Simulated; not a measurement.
# La2Sn2Sb2, PBE with spin-orbit coupling: a self-consistent calculation at fixed positions

Program: an electronic-structure code (development build), plane waves with its own PAW datasets. The cell is a known structure type with other elements put in, at an estimated volume. It was generated, and needn't be a real material.

## Input

Lengths are in Å, energies in eV and positions fractional. Keys for the starting density, mixing and convergence are left out.

```yaml
crystal:
  lattice:
    - [4.343623, 0.0, 0.0]
    - [0.0, 4.343623, 0.0]
    - [0.0, 0.0, 8.878151]
  atoms:
    - { symbol: La, position: [0.25, 0.25, 0.6713] }
    - { symbol: La, position: [0.75, 0.75, 0.3287] }
    - { symbol: Sn, position: [0.25, 0.25, 0.052] }
    - { symbol: Sn, position: [0.75, 0.75, 0.948] }
    - { symbol: Sb, position: [0.25, 0.25, 0.3365] }
    - { symbol: Sb, position: [0.75, 0.75, 0.6635] }
kpoints:
  mp_grid: { grid: [4, 4, 2], shift: [0.5, 0.5, 0.0] }
magnetization:
  noncollinear: true
  spin_orbit: true
scf:
  occupations: { method: gaussian, width: 0.037 }
hamiltonian:
  pseudopotentials: { kind: paw_fr }
  xc: pbe
basis:
  ecutwfc: 420
```

## Result

- Free energy: -37539.7143 eV per cell, -6256.6191 eV per atom (its zero depends on the PAW datasets)
- Energy extrapolated to zero smearing: -37539.7078 eV per cell
- Valence electrons: 80
- k-points at the start of the run: 6
- Spin: spinor wavefunctions, with every site's spin moment under 0.01 μB

Electrons near each atom are the smooth valence density's integral over a sphere (radii in Å: La 1.40, Sn 1.40, Sb 1.40). The spheres may overlap, only waves up to 11 Å⁻¹ are summed, and the values aren't ionic charges.

| Atom | Electrons |
|---|---|
| La 1 | 8.33 |
| La 2 | 8.33 |
| Sn 3 | 12.32 |
| Sn 4 | 12.32 |
| Sb 5 | 13.51 |
| Sb 6 | 13.51 |

Long-wave Fourier components of the smooth valence density, as its integral over the cell times exp(-iG·r), in electrons:

| h k l | d, Å | Re | Im |
|---|---|---|---|
| 0 0 1 | 8.878 | 0.98 | 0.00 |
| 0 0 2 | 4.439 | -1.03 | 0.00 |
| 0 1 1 | 3.902 | -14.6 | 0.00 |
| 0 1 -1 | 3.902 | 14.6 | 0.00 |
| 1 0 1 | 3.902 | -14.6 | 0.00 |
| 1 0 -1 | 3.902 | 14.6 | 0.00 |
| 0 1 2 | 3.105 | -0.94 | 0.00 |
| 0 1 -2 | 3.105 | 0.94 | 0.00 |
| 1 0 2 | 3.105 | -0.94 | 0.00 |
| 1 0 -2 | 3.105 | 0.94 | 0.00 |
| 1 1 0 | 3.071 | -43.0 | 0.00 |
| 1 -1 0 | 3.071 | 43.0 | 0.00 |
| 0 0 3 | 2.959 | 34.6 | 0.00 |
| 1 1 1 | 2.903 | -2.48 | 0.00 |

This state isn't known to be the ground state.
